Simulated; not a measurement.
# HoFe2Ge2, a composed functional: a self-consistent calculation at fixed positions

Program: an electronic-structure code (development build), plane waves with its own PAW datasets. The cell is a known structure type with other elements put in, at an estimated volume. It was generated, and needn't be a real material.

## Input

Lengths are in Å, energies in eV and positions fractional. Keys for the starting density, mixing and convergence are left out.

```yaml
crystal:
  lattice:
    - [0.0, 4.07356868, 0.0]
    - [4.07356868, 0.0, 0.0]
    - [2.03678434, 2.03678434, -5.01713435]
  atoms:
    - { symbol: Ho, position: [0.0, 0.0, 0.0] }
    - { symbol: Fe, position: [0.75, 0.25, 0.5] }
    - { symbol: Fe, position: [0.25, 0.75, 0.5] }
    - { symbol: Ge, position: [0.377, 0.377, 0.246] }
    - { symbol: Ge, position: [0.623, 0.623, 0.754] }
kpoints:
  mp_grid: { grid: [5, 5, 4], shift: [0.5, 0.5, 0.0] }
magnetization:
  spin_polarized: false
scf:
  occupations: { method: fermi_dirac }
hamiltonian:
  pseudopotentials: { kind: paw }
  xc: { exchange: r2scan, correlation: pbe }
basis:
  ecutwfc: 500
```

## Result

- Free energy: -28902.1812 eV per cell, -5780.4362 eV per atom (its zero depends on the PAW datasets)
- Energy extrapolated to zero smearing: -28901.9253 eV per cell
- Valence electrons: 81
- k-points at the start of the run: 51 (the crystal's symmetry wasn't imposed)
- Spin: not polarised

Electrons near each atom are the smooth valence density's integral over a sphere (radii in Å: Ho 1.40, Fe 1.40, Ge 1.40). The spheres may overlap, only waves up to 11 Å⁻¹ are summed, and the values aren't ionic charges.

| Atom | Electrons |
|---|---|
| Ho 1 | 18.91 |
| Fe 2 | 15.87 |
| Fe 3 | 15.87 |
| Ge 4 | 13.43 |
| Ge 5 | 13.43 |

Long-wave Fourier components of the smooth valence density, as its integral over the cell times exp(-iG·r), in electrons:

| h k l | d, Å | Re | Im |
|---|---|---|---|
| 0 0 1 | 5.017 | -10.2 | 0.00 |
| 0 1 0 | 3.774 | -0.11 | 0.00 |
| 0 1 1 | 3.774 | -0.11 | 0.00 |
| 1 0 0 | 3.774 | -0.11 | 0.00 |
| 1 0 1 | 3.774 | -0.11 | 0.00 |
| 1 1 1 | 2.880 | 9.68 | 0.00 |
| 1 -1 0 | 2.880 | 9.68 | 0.00 |
| 0 1 2 | 2.585 | 24.1 | 0.00 |
| 0 1 -1 | 2.585 | 24.1 | 0.00 |
| 1 0 2 | 2.585 | 24.1 | 0.00 |
| 1 0 -1 | 2.585 | 24.1 | 0.00 |
| 0 0 2 | 2.509 | 14.6 | 0.00 |
| 1 1 0 | 2.498 | 32.5 | 0.00 |
| 1 1 2 | 2.498 | 32.5 | 0.00 |

This state isn't known to be the ground state.
